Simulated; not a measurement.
# Rb3Au3Sb2, PBE: a self-consistent calculation at fixed positions

Program: an electronic-structure code (development build), plane waves with its own PAW datasets. The cell is a slab in vacuum. It was generated, and needn't be a real material.

## Input

Lengths are in Å, energies in eV and positions fractional. Keys for the starting density, mixing and convergence are left out.

```yaml
crystal:
  lattice:
    - [6.102142, 0.0, 0.0]
    - [2.879637, -5.344137, 0.0]
    - [0.0, 0.0, 16.193313]
  atoms:
    - { symbol: Rb, position: [0.262766, 0.343231, 0.274233] }
    - { symbol: Rb, position: [0.961524, 0.952709, 0.151238] }
    - { symbol: Rb, position: [0.618767, 0.64568, 0.371488] }
    - { symbol: Au, position: [0.452473, 0.434013, 0.050999] }
    - { symbol: Au, position: [0.410806, 0.996485, 0.035299] }
    - { symbol: Au, position: [0.948297, 0.44637, 0.057474] }
    - { symbol: Sb, position: [0.916349, 0.987502, 0.366962] }
    - { symbol: Sb, position: [0.592061, 0.624831, 0.168653] }
kpoints:
  mp_grid: { grid: [4, 4, 1], shift: [0.5, 0.0, 0.0] }
magnetization:
  spin_polarized: false
scf:
  occupations: { method: fermi_dirac }
  lower_state_search: "off"
hamiltonian:
  pseudopotentials: { kind: paw }
  xc: pbe
basis:
  ecutwfc: 420
```

## Result

- Free energy: -62218.5164 eV per cell, -7777.3146 eV per atom (its zero depends on the PAW datasets)
- Energy extrapolated to zero smearing: -62218.3933 eV per cell
- Valence electrons: 114
- k-points at the start of the run: 8
- Spin: not polarised

Electrons near each atom are the smooth valence density's integral over a sphere (radii in Å: Rb 1.40, Au 1.40, Sb 1.40). The spheres may overlap, only waves up to 11 Å⁻¹ are summed, and the values aren't ionic charges.

| Atom | Electrons |
|---|---|
| Rb 1 | 7.47 |
| Rb 2 | 7.51 |
| Rb 3 | 7.49 |
| Au 4 | 17.78 |
| Au 5 | 17.69 |
| Au 6 | 17.76 |
| Sb 7 | 13.03 |
| Sb 8 | 13.19 |

Long-wave Fourier components of the smooth valence density, as its integral over the cell times exp(-iG·r), in electrons:

| h k l | d, Å | Re | Im |
|---|---|---|---|
| 0 0 1 | 16.193 | 48.5 | -62.2 |
| 0 0 2 | 8.097 | 24.4 | -25.0 |
| 0 0 3 | 5.398 | 28.9 | -45.0 |
| 1 0 0 | 5.372 | -12.2 | 4.37 |
| 0 1 0 | 5.344 | -11.4 | -0.11 |
| 1 1 0 | 5.226 | -1.23 | -12.2 |
| 1 0 1 | 5.099 | -11.6 | -7.80 |
| 1 0 -1 | 5.099 | -25.5 | -12.3 |
| 0 1 1 | 5.075 | -13.5 | -2.59 |
| 0 1 -1 | 5.075 | -22.2 | -14.9 |
| 1 1 1 | 4.973 | -19.6 | -17.6 |
| 1 1 -1 | 4.973 | -9.09 | -7.24 |
| 1 0 2 | 4.476 | -13.9 | 6.69 |
| 1 0 -2 | 4.476 | -5.28 | -18.8 |

This state isn't known to be the ground state.
